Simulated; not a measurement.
# EuSb, PBE +U: a self-consistent calculation at fixed positions

Program: an electronic-structure code (development build), plane waves with its own PAW datasets. The cell is a known structure type with other elements put in, then strained and with its atoms displaced. It was generated, and needn't be a real material.

## Input

Lengths are in Å, energies in eV and positions fractional. Keys for the starting density, mixing and convergence are left out.

```yaml
crystal:
  lattice:
    - [0.073934, 3.168827, 3.187895]
    - [3.237008, 0.049304, 3.212524]
    - [3.212831, 3.169279, 0.073482]
  atoms:
    - { symbol: Eu, position: [0.969649, 0.994514, 0.007833] }
    - { symbol: Sb, position: [0.491534, 0.518586, 0.4993] }
kpoints:
  mp_grid: { grid: [5, 5, 5], shift: [0.5, 0.0, 0.0] }
magnetization:
  spin_polarized: true
scf:
  occupations: { method: fermi_dirac }
hamiltonian:
  pseudopotentials: { kind: paw }
  xc: pbe
  hubbard:
    projectors: all-electron-ortho-atomic
    sites: [{ species: Eu, l: f, u_eff: 7.39 }]
basis:
  ecutwfc: 420
```

## Result

- Free energy: -15251.9368 eV per cell, -7625.9684 eV per atom (its zero depends on the PAW datasets)
- Energy extrapolated to zero smearing: -15251.9012 eV per cell
- Valence electrons: 32
- k-points at the start of the run: 63
- Spin: collinear
- Total spin moment of the cell: about 7.0 μB

Electrons near each atom are the smooth valence density's integral over a sphere (radii in Å: Eu 1.40, Sb 1.40). The spheres may overlap, only waves up to 11 Å⁻¹ are summed, and the values aren't ionic charges. The spin moments are the program's own, from other spheres that don't overlap.

| Atom | Electrons | Spin moment, μB |
|---|---|---|
| Eu 1 | 14.93 | 6.85 |
| Sb 2 | 13.21 | -0.02 |

Eigenvalues of the Hubbard occupation matrices (spin up; spin down):

- Eu 1 4f: 0.98 0.98 0.98 0.99 0.99 0.99 1.00; 0.00 0.00 0.00 0.00 0.00 0.00 0.00

Long-wave Fourier components of the smooth valence density, as its integral over the cell times exp(-iG·r), in electrons:

| h k l | d, Å | Re | Im |
|---|---|---|---|
| 1 1 1 | 3.730 | 0.90 | 2.64 |
| 0 1 0 | 3.653 | 1.11 | 1.60 |
| 0 0 1 | 3.617 | 1.03 | -0.60 |
| 1 0 0 | 3.617 | 0.84 | 1.60 |
| 0 1 1 | 3.187 | 19.6 | -1.20 |
| 1 1 0 | 3.162 | 19.2 | 1.68 |
| 1 0 1 | 3.144 | 19.3 | 1.96 |
| 1 2 1 | 2.280 | 13.8 | 0.34 |
| 1 1 2 | 2.255 | 13.8 | 0.55 |
| 2 1 1 | 2.247 | 13.4 | 2.53 |
| 1 -1 0 | 2.221 | 13.5 | 2.22 |
| 0 1 -1 | 2.213 | 13.5 | -0.21 |
| 1 0 -1 | 2.211 | 13.4 | 1.99 |
| 1 2 2 | 1.945 | 0.23 | 1.90 |

This state isn't known to be the ground state.
